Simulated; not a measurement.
# AlPd2, RPBE: a self-consistent calculation at fixed positions

Program: an electronic-structure code (development build), plane waves with its own PAW datasets. The cell is a known structure type with other elements put in, at an estimated volume. It was generated, and needn't be a real material.

## Input

Lengths are in Å, energies in eV and positions fractional. Keys for the starting density, mixing and convergence are left out.

```yaml
crystal:
  lattice:
    - [0.0, 3.68151321, 0.0]
    - [3.68151321, 0.0, 0.0]
    - [1.84075661, 1.84075661, -4.50028782]
  atoms:
    - { symbol: Al, position: [0.0, 0.0, 0.0] }
    - { symbol: Pd, position: [0.75, 0.25, 0.5] }
    - { symbol: Pd, position: [0.25, 0.75, 0.5] }
kpoints:
  mp_grid: { grid: [5, 5, 4], shift: [0.0, 0.0, 0.0] }
magnetization:
  spin_polarized: false
scf:
  occupations: { method: cold, width: 0.0725 }
  lower_state_search: "off"
hamiltonian:
  pseudopotentials: { kind: paw }
  xc: rpbe
basis:
  ecutwfc: 420
```

## Result

- Free energy: -14501.7839 eV per cell, -4833.9280 eV per atom (its zero depends on the PAW datasets)
- Energy extrapolated to zero smearing: -14501.7833 eV per cell
- Valence electrons: 39
- k-points at the start of the run: 33
- Spin: not polarised

Electrons near each atom are the smooth valence density's integral over a sphere (radii in Å: Al 1.40, Pd 1.40). The spheres may overlap, only waves up to 11 Å⁻¹ are summed, and the values aren't ionic charges.

| Atom | Electrons |
|---|---|
| Al 1 | 1.71 |
| Pd 2 | 17.30 |
| Pd 3 | 17.30 |

Long-wave Fourier components of the smooth valence density, as the integral over the cell of the density times exp(-iG·r), in electrons:

| h k l | d, Å | Re | Im |
|---|---|---|---|
| 0 0 1 | 4.500 | -28.0 | 0.00 |
| 0 1 0 | 3.408 | 0.67 | 0.00 |
| 0 1 1 | 3.408 | 0.68 | 0.00 |
| 1 0 0 | 3.408 | 0.67 | 0.00 |
| 1 0 1 | 3.408 | 0.68 | 0.00 |
| 1 1 1 | 2.603 | -20.3 | 0.00 |
| 1 -1 0 | 2.603 | -20.3 | 0.00 |
| 0 1 2 | 2.326 | -0.08 | 0.00 |
| 0 1 -1 | 2.326 | -0.08 | 0.00 |
| 1 0 2 | 2.326 | -0.08 | 0.00 |
| 1 0 -1 | 2.326 | -0.08 | 0.00 |
| 1 1 0 | 2.253 | 17.4 | 0.00 |
| 1 1 2 | 2.253 | 17.4 | 0.00 |
| 1 -1 1 | 2.253 | 17.4 | 0.00 |

This state isn't known to be the ground state.
